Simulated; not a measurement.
# Rb3Au3Sb2, r2SCAN: a self-consistent calculation at fixed positions

Program: an electronic-structure code (development build), plane waves with its own PAW datasets. The cell is strained, with displaced atoms. It was generated, and needn't be a real material.

## Input

Lengths are in Å, energies in eV and positions fractional. Keys for the starting density, mixing and convergence are left out.

```yaml
crystal:
  lattice:
    - [3.311859, 5.769854, -0.019008]
    - [-3.348781, 5.791171, -0.015208]
    - [-3.340738, 1.915325, 7.386131]
  atoms:
    - { symbol: Rb, position: [0.486787, 0.98755, 0.495082] }
    - { symbol: Rb, position: [0.015536, 0.898031, 0.236012] }
    - { symbol: Rb, position: [0.90569, 0.189603, 0.713944] }
    - { symbol: Au, position: [0.488375, 0.519836, 0.006746] }
    - { symbol: Au, position: [0.011125, 0.513326, 0.998017] }
    - { symbol: Au, position: [0.553815, 0.974224, 0.010248] }
    - { symbol: Sb, position: [0.286207, 0.449042, 0.791717] }
    - { symbol: Sb, position: [0.806652, 0.436723, 0.280554] }
kpoints:
  mp_grid: { grid: [3, 4, 3], shift: [0.5, 0.5, 0.5] }
magnetization:
  spin_polarized: false
scf:
  occupations: { method: cold, width: 0.0228 }
  lower_state_search: "off"
hamiltonian:
  pseudopotentials: { kind: paw }
  xc: r2scan
basis:
  ecutwfc: 500
```

## Result

- Free energy: -62326.2371 eV per cell, -7790.7796 eV per atom (its zero depends on the PAW datasets)
- Energy extrapolated to zero smearing: -62326.2371 eV per cell
- Valence electrons: 114
- k-points at the start of the run: 18
- Spin: not polarised

Electrons near each atom are the smooth valence density's integral over a sphere (radii in Å: Rb 1.40, Au 1.40, Sb 1.40). The spheres may overlap, only waves up to 11 Å⁻¹ are summed, and the values aren't ionic charges.

| Atom | Electrons |
|---|---|
| Rb 1 | 7.44 |
| Rb 2 | 7.48 |
| Rb 3 | 7.47 |
| Au 4 | 17.85 |
| Au 5 | 17.90 |
| Au 6 | 17.87 |
| Sb 7 | 13.37 |
| Sb 8 | 13.19 |

Long-wave Fourier components of the smooth valence density, as its integral over the cell times exp(-iG·r), in electrons:

| h k l | d, Å | Re | Im |
|---|---|---|---|
| 0 0 1 | 7.390 | 44.7 | -2.34 |
| 1 1 0 | 5.601 | -11.8 | 3.05 |
| 0 1 1 | 5.597 | -14.7 | 3.32 |
| 1 0 0 | 5.565 | -8.21 | 5.25 |
| 0 1 0 | 5.134 | -25.0 | -4.39 |
| 1 0 -1 | 5.116 | -29.7 | 3.44 |
| 1 1 1 | 5.113 | -27.1 | 10.6 |
| 1 1 -1 | 4.013 | 5.75 | 12.2 |
| 0 1 2 | 3.999 | 5.08 | 2.65 |
| 1 0 1 | 3.984 | 7.04 | -7.58 |
| 0 0 2 | 3.695 | 17.6 | 3.77 |
| 0 1 -1 | 3.523 | -25.7 | 8.64 |
| 1 0 -2 | 3.519 | -30.0 | -0.51 |
| 1 1 2 | 3.508 | -26.7 | 0.55 |

This state isn't known to be the ground state.
